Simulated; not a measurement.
# ReNaS2, PBE with spin-orbit coupling: a self-consistent calculation at fixed positions

Program: an electronic-structure code (development build), plane waves with its own PAW datasets. The cell is a known structure type with other elements put in, at an estimated volume. It was generated, and needn't be a real material.

## Input

Lengths are in Å, energies in eV and positions fractional. Keys for the starting density, mixing and convergence are left out.

```yaml
crystal:
  lattice:
    - [1.71602313, 2.97223678, 0.0]
    - [-1.71602313, 2.97223678, 0.0]
    - [-1.71602313, 0.99074229, 6.78692318]
  atoms:
    - { symbol: Re, position: [0.0, 0.0, 0.0], spin: 2, spin_axis: [-0.24271, 0.14013, 0.95993] }
    - { symbol: Na, position: [0.5, 0.0, 0.5] }
    - { symbol: S, position: [0.274, 0.452, 0.822] }
    - { symbol: S, position: [0.726, 0.548, 0.178] }
kpoints:
  mp_grid: { grid: [6, 6, 3], shift: [0.0, 0.5, 0.0] }
magnetization:
  noncollinear: true
  spin_orbit: true
scf:
  occupations: { method: methfessel_paxton, width: 0.0126 }
hamiltonian:
  pseudopotentials: { kind: paw_fr }
  xc: pbe
basis:
  ecutwfc: 420
```

## Result

- Free energy: -14186.5650 eV per cell, -3546.6413 eV per atom (its zero depends on the PAW datasets)
- Energy extrapolated to zero smearing: -14186.5650 eV per cell
- Valence electrons: 36
- k-points at the start of the run: 54
- Spin: spinor wavefunctions
- Total spin moment of the cell: about (-1.2, 0.7, -0.1) μB

Electrons near each atom are the smooth valence density's integral over a sphere (radii in Å: Re 1.40, Na 1.40, S 1.32). The spheres may overlap, only waves up to 11 Å⁻¹ are summed, and the values aren't ionic charges. The spin moments are the program's own, under a smooth weight round each atom that overlaps its neighbours', so an atom can show some of a neighbour's spin and they needn't add up to the total.

| Atom | Electrons | Spin moment (x, y, z), μB |
|---|---|---|
| Re 1 | 14.19 | -0.72, 0.41, -0.03 |
| Na 2 | 8.27 | -0.01, 0.01, 0.00 |
| S 3 | 5.80 | -0.11, 0.06, 0.00 |
| S 4 | 5.80 | -0.11, 0.06, 0.00 |

Long-wave Fourier components of the smooth valence density, as its integral over the cell times exp(-iG·r), in electrons:

| h k l | d, Å | Re | Im |
|---|---|---|---|
| 0 0 1 | 6.787 | 9.41 | 0.00 |
| 0 0 2 | 3.393 | 12.2 | 0.00 |
| 1 0 0 | 2.941 | 0.78 | 0.00 |
| 0 1 1 | 2.941 | 0.77 | 0.00 |
| 1 1 0 | 2.941 | 0.78 | 0.00 |
| 1 0 -1 | 2.853 | 9.67 | 0.00 |
| 0 1 0 | 2.853 | 9.67 | 0.00 |
| 1 1 1 | 2.853 | 9.67 | 0.00 |
| 1 0 1 | 2.567 | 16.2 | 0.00 |
| 0 1 2 | 2.567 | 16.2 | 0.00 |
| 1 1 -1 | 2.567 | 16.2 | 0.00 |
| 0 1 -1 | 2.401 | -1.96 | 0.00 |
| 1 0 -2 | 2.401 | -1.95 | 0.00 |
| 1 1 2 | 2.401 | -1.95 | 0.00 |

This state isn't known to be the ground state.
